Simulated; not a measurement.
# Br6Al2, r2SCAN: a self-consistent calculation at fixed positions

Program: an electronic-structure code (development build), plane waves with its own PAW datasets. The cell is a known structure type with other elements put in, then strained and with its atoms displaced. It was generated, and needn't be a real material.

## Input

Lengths are in Å, energies in eV and positions fractional. Keys for the starting density, mixing and convergence are left out.

```yaml
crystal:
  lattice:
    - [3.440772, 5.948891, 0.024186]
    - [3.438853, -5.94778, -0.015472]
    - [2.287761, -0.019914, -6.149471]
  atoms:
    - { symbol: Br, position: [0.212991, 0.215536, 0.809124] }
    - { symbol: Br, position: [0.761772, 0.776831, 0.207194] }
    - { symbol: Br, position: [0.95794, 0.599598, 0.742168] }
    - { symbol: Br, position: [0.406569, 0.043549, 0.262061] }
    - { symbol: Br, position: [0.03903, 0.401083, 0.262245] }
    - { symbol: Br, position: [0.608379, 0.956367, 0.734614] }
    - { symbol: Al, position: [0.165473, 0.81424, 0.02173] }
    - { symbol: Al, position: [0.823248, 0.178728, 0.000915] }
kpoints:
  mp_grid: { grid: [3, 3, 3], shift: [0.5, 0.0, 0.5] }
magnetization:
  spin_polarized: false
scf:
  occupations: { method: fermi_dirac }
  lower_state_search: "off"
hamiltonian:
  pseudopotentials: { kind: paw }
  xc: r2scan
basis:
  ecutwfc: 500
```

## Result

- Free energy: -17846.4166 eV per cell, -2230.8021 eV per atom (its zero depends on the PAW datasets)
- Energy extrapolated to zero smearing: -17846.4166 eV per cell
- Valence electrons: 48
- k-points at the start of the run: 14
- Spin: not polarised

Electrons near each atom are the smooth valence density's integral over a sphere (radii in Å: Br 1.40, Al 1.40). The spheres may overlap, only waves up to 11 Å⁻¹ are summed, and the values aren't ionic charges.

| Atom | Electrons |
|---|---|
| Br 1 | 6.08 |
| Br 2 | 6.08 |
| Br 3 | 6.04 |
| Br 4 | 6.05 |
| Br 5 | 6.06 |
| Br 6 | 6.03 |
| Al 7 | 1.61 |
| Al 8 | 1.68 |

Long-wave Fourier components of the smooth valence density, as the integral over the cell of the density times exp(-iG·r), in electrons:

| h k l | d, Å | Re | Im |
|---|---|---|---|
| 0 0 1 | 6.152 | 5.50 | -0.36 |
| 1 -1 0 | 5.948 | -4.77 | 0.87 |
| 1 0 0 | 5.677 | 4.91 | 0.74 |
| 0 1 0 | 5.665 | 5.05 | 0.12 |
| 0 1 1 | 5.007 | 2.44 | -0.29 |
| 1 0 1 | 4.993 | 2.73 | 0.45 |
| 1 -1 -1 | 4.291 | 2.42 | -0.40 |
| 1 -1 1 | 4.262 | 2.54 | 0.31 |
| 1 0 -1 | 3.657 | 0.56 | -1.05 |
| 0 1 -1 | 3.645 | 0.12 | -0.43 |
| 2 -1 0 | 3.382 | -2.99 | -0.04 |
| 1 1 1 | 3.380 | -2.73 | 0.09 |
| 1 -2 0 | 3.374 | -1.53 | 0.21 |
| 1 1 0 | 3.225 | -17.2 | -0.31 |

This state isn't known to be the ground state.
